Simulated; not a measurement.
# Ru2Ga8Mg2, PBEsol with spin-orbit coupling: a self-consistent calculation at fixed positions

Program: an electronic-structure code (development build), plane waves with its own PAW datasets. The cell is a known structure type with other elements put in, at an estimated volume. It was generated, and needn't be a real material.

## Input

Lengths are in Å, energies in eV and positions fractional. Keys for the starting density, mixing and convergence are left out.

```yaml
crystal:
  lattice:
    - [0.0, 6.094551, 0.0]
    - [6.094551, 0.0, 0.0]
    - [3.047276, 3.047276, -5.049887]
  atoms:
    - { symbol: Ru, position: [0.25, 0.25, 0.5] }
    - { symbol: Ru, position: [0.75, 0.75, 0.5] }
    - { symbol: Ga, position: [0.70555, 0.51527, 0.27918] }
    - { symbol: Ga, position: [0.51527, 0.01527, 0.27918] }
    - { symbol: Ga, position: [0.01527, 0.20555, 0.27918] }
    - { symbol: Ga, position: [0.20555, 0.70555, 0.27918] }
    - { symbol: Ga, position: [0.79445, 0.29445, 0.72082] }
    - { symbol: Ga, position: [0.98473, 0.79445, 0.72082] }
    - { symbol: Ga, position: [0.48473, 0.98473, 0.72082] }
    - { symbol: Ga, position: [0.29445, 0.48473, 0.72082] }
    - { symbol: Mg, position: [0.0, 0.0, 0.0] }
    - { symbol: Mg, position: [0.5, 0.5, 0.0] }
kpoints:
  mp_grid: { grid: [4, 4, 4], shift: [0.0, 0.0, 0.5] }
magnetization:
  noncollinear: true
  spin_orbit: true
scf:
  occupations: { method: fermi_dirac, width: 0.124 }
hamiltonian:
  pseudopotentials: { kind: paw_fr }
  xc: pbesol
basis:
  ecutwfc: 420
```

## Result

- Free energy: -45408.2240 eV per cell, -3784.0187 eV per atom (its zero depends on the PAW datasets)
- Energy extrapolated to zero smearing: -45408.0741 eV per cell
- Valence electrons: 156
- k-points at the start of the run: 11
- Spin: spinor wavefunctions, with every site's spin moment under 0.01 μB

Electrons near each atom are the smooth valence density's integral over a sphere (radii in Å: Ru 1.40, Ga 1.40, Mg 1.40). The spheres may overlap, only waves up to 11 Å⁻¹ are summed, and the values aren't ionic charges.

| Atom | Electrons |
|---|---|
| Ru 1 | 15.59 |
| Ru 2 | 15.59 |
| Ga 3 | 12.24 |
| Ga 4 | 12.24 |
| Ga 5 | 12.24 |
| Ga 6 | 12.24 |
| Ga 7 | 12.24 |
| Ga 8 | 12.24 |
| Ga 9 | 12.24 |
| Ga 10 | 12.24 |
| Mg 11 | 9.49 |
| Mg 12 | 9.49 |

Long-wave Fourier components of the smooth valence density, as its integral over the cell times exp(-iG·r), in electrons:

| h k l | d, Å | Re | Im |
|---|---|---|---|
| 0 0 1 | 5.050 | -25.8 | 0.00 |
| 1 -1 0 | 4.309 | 14.3 | 0.00 |
| 1 1 1 | 4.309 | 14.3 | 0.00 |
| 1 1 0 | 3.278 | -1.83 | 0.00 |
| 1 -1 1 | 3.278 | -1.83 | 0.00 |
| 1 -1 -1 | 3.278 | -1.83 | 0.00 |
| 1 1 2 | 3.278 | -1.83 | 0.00 |
| 0 2 1 | 3.047 | 7.21 | 0.00 |
| 2 0 1 | 3.047 | 7.21 | 0.00 |
| 1 2 1 | 2.631 | 33.1 | 0.00 |
| 2 1 1 | 2.631 | -33.1 | 0.00 |
| 1 2 2 | 2.631 | 33.1 | 0.00 |
| 1 -2 0 | 2.631 | -33.1 | 0.00 |
| 1 -2 -1 | 2.631 | -33.1 | 0.00 |

This state isn't known to be the ground state.
